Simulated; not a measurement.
# Sr8Cr4N12, PBE: a self-consistent calculation at fixed positions

Program: an electronic-structure code (development build), plane waves with its own PAW datasets. The cell is strained, with displaced atoms. It was generated, and needn't be a real material.

## Input

Lengths are in Å, energies in eV and positions fractional. Keys for the starting density, mixing and convergence are left out.

```yaml
crystal:
  lattice:
    - [8.899463, -5.300741, 0.049073]
    - [2.577958, 5.300097, 0.060152]
    - [2.559164, 1.027916, 6.063635]
  atoms:
    - { symbol: Sr, position: [0.168664, 0.222273, 0.809679] }
    - { symbol: Sr, position: [0.670846, 0.714395, 0.809404] }
    - { symbol: Sr, position: [0.326016, 0.266053, 0.202233] }
    - { symbol: Sr, position: [0.83075, 0.776511, 0.19853] }
    - { symbol: Sr, position: [0.038358, 0.720648, 0.676611] }
    - { symbol: Sr, position: [0.542343, 0.218782, 0.682479] }
    - { symbol: Sr, position: [0.460814, 0.780433, 0.317297] }
    - { symbol: Sr, position: [0.963627, 0.266877, 0.326577] }
    - { symbol: Cr, position: [0.173844, 0.742995, 0.182002] }
    - { symbol: Cr, position: [0.682534, 0.235477, 0.181325] }
    - { symbol: Cr, position: [0.323861, 0.761607, 0.815346] }
    - { symbol: Cr, position: [0.826509, 0.275258, 0.809349] }
    - { symbol: "N", position: [0.064732, 0.926438, 0.23585] }
    - { symbol: "N", position: [0.564925, 0.422724, 0.240033] }
    - { symbol: "N", position: [0.441419, 0.576498, 0.761442] }
    - { symbol: "N", position: [0.928888, 0.066424, 0.773621] }
    - { symbol: "N", position: [0.157447, 0.566574, 0.999865] }
    - { symbol: "N", position: [0.650699, 0.069145, 0.990295] }
    - { symbol: "N", position: [0.345909, 0.92129, 0.999682] }
    - { symbol: "N", position: [0.84798, 0.429967, 0.017426] }
    - { symbol: "N", position: [0.204085, 0.526096, 0.41651] }
    - { symbol: "N", position: [0.701566, 0.032639, 0.412901] }
    - { symbol: "N", position: [0.30408, 0.966074, 0.5855] }
    - { symbol: "N", position: [0.801873, 0.462443, 0.590466] }
kpoints:
  mp_grid: { grid: [2, 3, 3], shift: [0.5, 0.5, 0.5] }
magnetization:
  spin_polarized: false
scf:
  occupations: { method: gaussian, width: 0.2966 }
hamiltonian:
  pseudopotentials: { kind: paw }
  xc: pbe
basis:
  ecutwfc: 420
```

## Result

- Free energy: -46494.2972 eV per cell, -1937.2624 eV per atom (its zero depends on the PAW datasets)
- Energy extrapolated to zero smearing: -46494.2824 eV per cell
- Valence electrons: 196
- k-points at the start of the run: 9
- Spin: not polarised

Electrons near each atom are the smooth valence density's integral over a sphere (radii in Å: Sr 1.40, Cr 1.40, N 1.02). The spheres may overlap, only waves up to 11 Å⁻¹ are summed, and the values aren't ionic charges.

| Atom | Electrons |
|---|---|
| Sr 1 | 8.12 |
| Sr 2 | 8.13 |
| Sr 3 | 8.13 |
| Sr 4 | 8.13 |
| Sr 5 | 8.15 |
| Sr 6 | 8.17 |
| Sr 7 | 8.16 |
| Sr 8 | 8.17 |
| Cr 9 | 15.37 |
| Cr 10 | 15.40 |
| Cr 11 | 15.54 |
| Cr 12 | 15.53 |
| N 13 | 4.97 |
| N 14 | 4.84 |
| N 15 | 4.86 |
| N 16 | 4.89 |
| N 17 | 4.93 |
| N 18 | 4.87 |
| N 19 | 4.96 |
| N 20 | 4.93 |
| N 21 | 4.81 |
| N 22 | 4.92 |
| N 23 | 4.92 |
| N 24 | 5.04 |

Long-wave Fourier components of the smooth valence density, as its integral over the cell times exp(-iG·r), in electrons:

| h k l | d, Å | Re | Im |
|---|---|---|---|
| 1 0 0 | 9.851 | 0.86 | 0.42 |
| 0 0 1 | 6.032 | 21.1 | -0.01 |
| 1 0 1 | 6.003 | -0.54 | -0.91 |
| 0 1 0 | 5.501 | 0.36 | -0.05 |
| 1 -1 0 | 5.219 | -41.8 | -0.39 |
| 0 1 1 | 5.037 | -0.19 | -1.10 |
| 2 0 0 | 4.926 | -27.0 | 0.59 |
| 1 1 1 | 4.647 | 30.6 | -0.84 |
| 1 0 -1 | 4.572 | 0.59 | 0.78 |
| 2 0 1 | 4.535 | -36.9 | -0.24 |
| 1 1 0 | 4.472 | 32.3 | -1.90 |
| 1 -1 -1 | 4.339 | -3.28 | 0.78 |
| 2 -1 0 | 4.050 | 0.91 | -1.12 |
| 2 1 1 | 3.680 | 0.99 | -0.93 |

This state isn't known to be the ground state.
